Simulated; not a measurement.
# C4Hf4SrB6, PBE: a self-consistent calculation at fixed positions

Program: an electronic-structure code (development build), plane waves with its own PAW datasets. The cell is a stack of two films. It was generated, and needn't be a real material.

## Input

Lengths are in Å, energies in eV and positions fractional. Keys for the starting density, mixing and convergence are left out.

```yaml
crystal:
  lattice:
    - [3.857539, 0.003192, -0.007414]
    - [0.845063, -3.600377, -0.081838]
    - [-0.027853, 0.320167, 13.418621]
  atoms:
    - { symbol: C, position: [0.861321, 0.899093, 0.031954] }
    - { symbol: C, position: [0.201484, 0.2382, 0.171285] }
    - { symbol: C, position: [0.525884, 0.579827, 0.30774] }
    - { symbol: C, position: [0.860685, 0.908949, 0.440594] }
    - { symbol: Hf, position: [0.515278, 0.544413, 0.099665] }
    - { symbol: Hf, position: [0.839323, 0.907073, 0.237805] }
    - { symbol: Hf, position: [0.172143, 0.249275, 0.375905] }
    - { symbol: Hf, position: [0.524227, 0.569704, 0.515344] }
    - { symbol: Sr, position: [0.594087, 0.229945, 0.706897] }
    - { symbol: B, position: [0.096281, 0.44901, 0.902515] }
    - { symbol: B, position: [0.078848, 0.021406, 0.895097] }
    - { symbol: B, position: [0.794844, 0.718253, 0.899228] }
    - { symbol: B, position: [0.371865, 0.736272, 0.899233] }
    - { symbol: B, position: [0.081153, 0.756144, 0.788928] }
    - { symbol: B, position: [0.074583, 0.742683, 0.620199] }
kpoints:
  mp_grid: { grid: [5, 5, 2], shift: [0.0, 0.0, 0.0] }
magnetization:
  spin_polarized: false
scf:
  occupations: { method: methfessel_paxton, width: 0.1466 }
  lower_state_search: "off"
hamiltonian:
  pseudopotentials: { kind: paw }
  xc: pbe
basis:
  ecutwfc: 420
```

## Result

- Free energy: -68354.5302 eV per cell, -4556.9687 eV per atom (its zero depends on the PAW datasets)
- Energy extrapolated to zero smearing: -68354.5318 eV per cell
- Valence electrons: 148
- k-points at the start of the run: 26
- Spin: not polarised

Electrons near each atom are the smooth valence density's integral over a sphere (radii in Å: C 1.06, Hf 1.40, Sr 1.40, B 1.15). The spheres may overlap, only waves up to 11 Å⁻¹ are summed, and the values aren't ionic charges.

| Atom | Electrons |
|---|---|
| C 1 | 3.49 |
| C 2 | 3.69 |
| C 3 | 3.69 |
| C 4 | 3.66 |
| Hf 5 | 24.11 |
| Hf 6 | 24.37 |
| Hf 7 | 24.37 |
| Hf 8 | 24.21 |
| Sr 9 | 8.27 |
| B 10 | 3.83 |
| B 11 | 3.93 |
| B 12 | 3.90 |
| B 13 | 3.89 |
| B 14 | 3.04 |
| B 15 | 2.61 |

Long-wave Fourier components of the smooth valence density, as its integral over the cell times exp(-iG·r), in electrons:

| h k l | d, Å | Re | Im |
|---|---|---|---|
| 0 0 1 | 13.408 | -14.8 | -44.0 |
| 0 0 2 | 6.704 | 2.63 | -2.20 |
| 0 0 3 | 4.469 | -14.0 | -7.92 |
| 1 0 0 | 3.756 | -16.9 | 6.21 |
| 1 0 1 | 3.623 | 5.15 | 1.98 |
| 1 0 -1 | 3.611 | -2.21 | 16.1 |
| 0 1 0 | 3.598 | -17.2 | 7.26 |
| 0 1 -1 | 3.516 | 4.17 | 17.3 |
| 0 1 1 | 3.436 | 3.74 | 5.92 |
| 0 0 4 | 3.352 | -1.28 | -4.50 |
| 1 0 2 | 3.286 | -5.60 | 19.3 |
| 1 0 -2 | 3.268 | -45.8 | -39.7 |
| 0 1 -2 | 3.233 | -51.3 | -10.4 |
| 0 1 2 | 3.111 | -13.4 | 21.0 |

This state isn't known to be the ground state.
